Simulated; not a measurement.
# Ru2LiO6Ag3, PBE: a self-consistent calculation at fixed positions

Program: an electronic-structure code (development build), plane waves with its own PAW datasets. The cell is strained, with displaced atoms. It was generated, and needn't be a real material.

## Input

Lengths are in Å, energies in eV and positions fractional. Keys for the starting density, mixing and convergence are left out.

```yaml
crystal:
  lattice:
    - [2.571148, 4.512849, -0.040602]
    - [2.580558, -4.518291, 0.017816]
    - [1.770175, 0.038779, -6.214941]
  atoms:
    - { symbol: Ru, position: [0.332873, 0.675827, 0.000848] }
    - { symbol: Ru, position: [0.651627, 0.332212, 0.001126] }
    - { symbol: Li, position: [0.996843, 0.990632, 0.007454] }
    - { symbol: O, position: [0.394958, 0.395534, 0.850514] }
    - { symbol: O, position: [0.602059, 0.592987, 0.169071] }
    - { symbol: O, position: [0.71384, 0.067699, 0.830006] }
    - { symbol: O, position: [0.935805, 0.269095, 0.156051] }
    - { symbol: O, position: [0.283031, 0.93021, 0.154656] }
    - { symbol: O, position: [0.088217, 0.724513, 0.818361] }
    - { symbol: Ag, position: [0.841785, 0.191099, 0.48674] }
    - { symbol: Ag, position: [0.181788, 0.816606, 0.499918] }
    - { symbol: Ag, position: [0.516896, 0.497738, 0.49273] }
kpoints:
  mp_grid: { grid: [4, 4, 3], shift: [0.5, 0.5, 0.5] }
magnetization:
  spin_polarized: false
scf:
  occupations: { method: fermi_dirac }
  lower_state_search: "off"
hamiltonian:
  pseudopotentials: { kind: paw }
  xc: pbe
basis:
  ecutwfc: 420
```

## Result

- Free energy: -38131.9791 eV per cell, -3177.6649 eV per atom (its zero depends on the PAW datasets)
- Energy extrapolated to zero smearing: -38131.8105 eV per cell
- Valence electrons: 128
- k-points at the start of the run: 24
- Spin: not polarised

Electrons near each atom are the smooth valence density's integral over a sphere (radii in Å: Ru 1.40, Li 1.40, O 0.95, Ag 1.40). The spheres may overlap, only waves up to 11 Å⁻¹ are summed, and the values aren't ionic charges.

| Atom | Electrons |
|---|---|
| Ru 1 | 15.96 |
| Ru 2 | 15.86 |
| Li 3 | 3.69 |
| O 4 | 5.73 |
| O 5 | 5.73 |
| O 6 | 5.68 |
| O 7 | 5.69 |
| O 8 | 5.77 |
| O 9 | 5.70 |
| Ag 10 | 18.14 |
| Ag 11 | 18.20 |
| Ag 12 | 18.12 |

Long-wave Fourier components of the smooth valence density, as the integral over the cell of the density times exp(-iG·r), in electrons:

| h k l | d, Å | Re | Im |
|---|---|---|---|
| 0 0 1 | 6.207 | -3.32 | -2.13 |
| 1 -1 0 | 4.515 | -15.6 | -1.56 |
| 0 1 0 | 4.350 | -13.2 | -0.41 |
| 1 0 0 | 4.329 | -12.6 | -0.81 |
| 1 0 1 | 4.058 | -9.02 | -1.64 |
| 0 1 1 | 4.044 | -7.02 | 0.56 |
| 1 -1 1 | 3.674 | -4.71 | -1.00 |
| 1 -1 -1 | 3.629 | -6.36 | 1.74 |
| 0 1 -1 | 3.220 | -3.49 | -0.79 |
| 1 0 -1 | 3.196 | -11.1 | -1.75 |
| 0 0 2 | 3.103 | 47.5 | 2.24 |
| 1 0 2 | 2.886 | -9.97 | -1.87 |
| 0 1 2 | 2.870 | -7.18 | -2.21 |
| 1 -2 0 | 2.578 | -33.6 | 4.60 |

This state isn't known to be the ground state.
